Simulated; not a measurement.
# Cr2As2, a composed functional: a self-consistent calculation at fixed positions

Program: an electronic-structure code (development build), plane waves with its own PAW datasets. The cell is a known structure type with other elements put in, then strained and with its atoms displaced. It was generated, and needn't be a real material.

## Input

Lengths are in Å, energies in eV and positions fractional. Keys for the starting density, mixing and convergence are left out.

```yaml
crystal:
  lattice:
    - [1.858045, 3.329878, -0.005071]
    - [-1.905543, 3.357301, -0.001254]
    - [-0.005845, -0.005592, 5.481075]
  atoms:
    - { symbol: Cr, position: [0.067696, 0.023369, 0.010291], spin: 3.0 }
    - { symbol: Cr, position: [0.989245, 0.045615, 0.537031], spin: -3.0 }
    - { symbol: As, position: [0.34566, 0.352004, 0.275684], spin: 0.0 }
    - { symbol: As, position: [0.722477, 0.59852, 0.760468], spin: 0.0 }
kpoints:
  mp_grid: { grid: [3, 3, 2], shift: [0, 0, 0] }
magnetization:
  spin_polarized: true
scf:
  occupations: { method: fermi_dirac }
hamiltonian:
  pseudopotentials: { kind: paw }
  xc:
    exchange: pbe
    correlation: pbe
    exx: { coeff: 0.485, omega: 0.141 }
basis:
  ecutwfc: 420
```

## Result

The hybrid ran on the mesh above. Its free energy and density were then corrected to a 6×6×4 mesh, by adding the change that a PBE run showed between the two meshes.

- Free energy: -16470.4720 eV per cell, -4117.6180 eV per atom (its zero depends on the PAW datasets)
- Valence electrons: 58
- k-points at the start of the run: 10
- Spin: collinear
- Total spin moment of the cell: about 0.3 μB

Electrons near each atom are the smooth valence density's integral over a sphere (radii in Å: Cr 1.40, As 1.40). The spheres may overlap, only waves up to 11 Å⁻¹ are summed, and the values aren't ionic charges. The spin moments are the program's own, from other spheres that don't overlap.

| Atom | Electrons | Spin moment, μB |
|---|---|---|
| Cr 1 | 13.32 | 3.26 |
| Cr 2 | 13.45 | -2.97 |
| As 3 | 14.23 | -0.03 |
| As 4 | 14.48 | 0.02 |

Long-wave Fourier components of the smooth valence density, as the integral over the cell of the density times exp(-iG·r), in electrons:

| h k l | d, Å | Re | Im |
|---|---|---|---|
| 0 0 1 | 5.481 | -0.94 | 2.16 |
| 1 1 0 | 3.343 | 10.0 | -7.13 |
| 0 1 0 | 3.300 | 4.19 | -6.64 |
| 1 0 0 | 3.260 | 11.0 | -1.67 |
| 1 1 -1 | 2.857 | -18.8 | -5.55 |
| 1 1 1 | 2.852 | 17.2 | -4.59 |
| 0 1 1 | 2.828 | -11.8 | 2.03 |
| 0 1 -1 | 2.826 | 13.6 | 3.53 |
| 1 0 -1 | 2.805 | 17.9 | -7.68 |
| 1 0 1 | 2.798 | -17.4 | 2.83 |
| 0 0 2 | 2.740 | -1.85 | -0.84 |
| 1 1 -2 | 2.122 | 20.1 | -0.16 |
| 1 1 2 | 2.117 | 14.9 | -10.2 |
| 0 1 2 | 2.109 | 23.4 | -7.52 |

This state isn't known to be the ground state. The atoms' spin moments are those before the correction to the finer mesh.
